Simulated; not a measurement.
# BaEr2CoO5, r2SCAN: a self-consistent calculation at fixed positions

Program: an electronic-structure code (development build), plane waves with its own PAW datasets. The cell is disordered. It was generated, and needn't be a real material.

## Input

Lengths are in Å, energies in eV and positions fractional. Keys for the starting density, mixing and convergence are left out.

```yaml
crystal:
  lattice:
    - [5.580886, -0.078396, -0.131657]
    - [-0.751875, 4.357038, 0.394314]
    - [-0.675052, 0.211949, 5.548003]
  atoms:
    - { symbol: Ba, position: [0.046074, 0.764278, 0.531624] }
    - { symbol: Er, position: [0.245009, 0.501617, 0.089597] }
    - { symbol: Er, position: [0.714933, 0.251487, 0.203811] }
    - { symbol: Co, position: [0.925072, 0.890159, 0.989247] }
    - { symbol: O, position: [0.274777, 0.053123, 0.910263] }
    - { symbol: O, position: [0.69227, 0.032649, 0.708582] }
    - { symbol: O, position: [0.647744, 0.395937, 0.655926] }
    - { symbol: O, position: [0.586277, 0.64308, 0.388078] }
    - { symbol: O, position: [0.299182, 0.275411, 0.639334] }
kpoints:
  mp_grid: { grid: [4, 4, 4], shift: [0.5, 0.0, 0.5] }
magnetization:
  spin_polarized: false
scf:
  occupations: { method: fermi_dirac }
  lower_state_search: standard
hamiltonian:
  pseudopotentials: { kind: paw }
  xc: r2scan
basis:
  ecutwfc: 500
```

## Result

- Free energy: -38123.7271 eV per cell, -4235.9697 eV per atom (its zero depends on the PAW datasets)
- Energy extrapolated to zero smearing: -38123.3177 eV per cell
- Valence electrons: 101
- k-points at the start of the run: 32
- Spin: not polarised

Electrons near each atom are the smooth valence density's integral over a sphere (radii in Å: Ba 1.40, Er 1.40, Co 1.39, O 0.95). The spheres may overlap, only waves up to 11 Å⁻¹ are summed, and the values aren't ionic charges.

| Atom | Electrons |
|---|---|
| Ba 1 | 7.54 |
| Er 2 | 20.13 |
| Er 3 | 20.05 |
| Co 4 | 16.84 |
| O 5 | 5.58 |
| O 6 | 5.52 |
| O 7 | 5.45 |
| O 8 | 5.58 |
| O 9 | 5.48 |

Long-wave Fourier components of the smooth valence density, as the integral over the cell of the density times exp(-iG·r), in electrons:

| h k l | d, Å | Re | Im |
|---|---|---|---|
| 0 0 1 | 5.493 | 22.3 | -12.4 |
| 1 0 0 | 5.446 | 4.37 | 6.31 |
| 0 1 0 | 4.329 | -4.10 | -9.07 |
| 1 0 -1 | 4.125 | 6.08 | -10.4 |
| 1 -1 0 | 3.705 | 3.68 | 0.37 |
| 1 0 1 | 3.653 | 19.6 | -6.19 |
| 0 1 1 | 3.623 | -2.42 | 15.2 |
| 1 -1 -1 | 3.378 | -6.13 | -4.10 |
| 0 1 -1 | 3.214 | 9.84 | -13.1 |
| 1 1 0 | 3.142 | 18.7 | 30.1 |
| 1 -1 1 | 2.836 | 12.4 | 20.9 |
| 1 1 1 | 2.750 | 9.42 | 5.48 |
| 0 0 2 | 2.746 | 5.54 | -21.8 |
| 2 0 0 | 2.723 | -25.9 | -5.10 |

This state isn't known to be the ground state. Spin polarisation was switched off, and a magnetic state may lie much lower.
